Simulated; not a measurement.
# W6Al12, PBE: a self-consistent calculation at fixed positions

Program: an electronic-structure code (development build), plane waves with its own PAW datasets. The cell is strained, with displaced atoms. It was generated, and needn't be a real material.

## Input

Lengths are in Å, energies in eV and positions fractional. Keys for the starting density, mixing and convergence are left out.

```yaml
crystal:
  lattice:
    - [7.224415, 4.122463, 0.002364]
    - [-2.418464, 4.140348, -0.008819]
    - [0.007789, -0.009689, 6.711764]
  atoms:
    - { symbol: W, position: [0.272145, 0.257524, 0.174655] }
    - { symbol: W, position: [0.74479, 0.750513, 0.176823] }
    - { symbol: W, position: [0.005551, 0.4992, 0.843937] }
    - { symbol: W, position: [0.495712, 0.012474, 0.82194] }
    - { symbol: W, position: [0.224391, 0.803116, 0.498622] }
    - { symbol: W, position: [0.744858, 0.275216, 0.48962] }
    - { symbol: Al, position: [0.418238, 0.782453, 0.173724] }
    - { symbol: Al, position: [0.924836, 0.274976, 0.183189] }
    - { symbol: Al, position: [0.349611, 0.459957, 0.850548] }
    - { symbol: Al, position: [0.831891, 0.013412, 0.859317] }
    - { symbol: Al, position: [0.422528, 0.225696, 0.479942] }
    - { symbol: Al, position: [0.941837, 0.706262, 0.486939] }
    - { symbol: Al, position: [0.078357, 0.803772, 0.164343] }
    - { symbol: Al, position: [0.596343, 0.234407, 0.173712] }
    - { symbol: Al, position: [0.155463, 0.988748, 0.820858] }
    - { symbol: Al, position: [0.658439, 0.51603, 0.820742] }
    - { symbol: Al, position: [0.080934, 0.244915, 0.474975] }
    - { symbol: Al, position: [0.567534, 0.729542, 0.47229] }
kpoints:
  mp_grid: { grid: [2, 4, 3], shift: [0.0, 0.5, 0.0] }
magnetization:
  spin_polarized: false
scf:
  occupations: { method: fermi_dirac }
  lower_state_search: "off"
hamiltonian:
  pseudopotentials: { kind: paw }
  xc: pbe
basis:
  ecutwfc: 420
```

## Result

- Free energy: -68755.2423 eV per cell, -3819.7357 eV per atom (its zero depends on the PAW datasets)
- Energy extrapolated to zero smearing: -68755.0453 eV per cell
- Valence electrons: 120
- k-points at the start of the run: 12
- Spin: not polarised

Electrons near each atom are the smooth valence density's integral over a sphere (radii in Å: W 1.40, Al 1.40). The spheres may overlap, only waves up to 11 Å⁻¹ are summed, and the values aren't ionic charges.

| Atom | Electrons |
|---|---|
| W 1 | 12.66 |
| W 2 | 12.60 |
| W 3 | 12.45 |
| W 4 | 12.52 |
| W 5 | 12.72 |
| W 6 | 12.57 |
| Al 7 | 2.67 |
| Al 8 | 2.71 |
| Al 9 | 2.57 |
| Al 10 | 2.43 |
| Al 11 | 2.77 |
| Al 12 | 2.75 |
| Al 13 | 2.63 |
| Al 14 | 2.73 |
| Al 15 | 2.64 |
| Al 16 | 2.49 |
| Al 17 | 2.77 |
| Al 18 | 2.64 |

Long-wave Fourier components of the smooth valence density, as its integral over the cell times exp(-iG·r), in electrons:

| h k l | d, Å | Re | Im |
|---|---|---|---|
| 1 0 0 | 8.317 | -0.53 | -0.67 |
| 0 0 1 | 6.712 | -1.36 | -3.19 |
| 1 0 1 | 5.225 | 0.44 | 0.68 |
| 1 0 -1 | 5.222 | -2.45 | -0.89 |
| 0 1 0 | 4.795 | 1.83 | -1.78 |
| 1 -1 0 | 4.172 | -16.1 | -8.65 |
| 2 0 0 | 4.159 | -15.0 | -2.28 |
| 1 1 0 | 4.136 | -17.3 | -1.33 |
| 0 1 -1 | 3.908 | -2.56 | -0.70 |
| 0 1 1 | 3.895 | -2.12 | 0.48 |
| 1 -1 1 | 3.549 | 14.6 | -20.8 |
| 1 -1 -1 | 3.538 | 14.1 | 32.4 |
| 2 0 1 | 3.536 | 17.4 | 32.1 |
| 2 0 -1 | 3.534 | 13.8 | -23.2 |

This state isn't known to be the ground state.
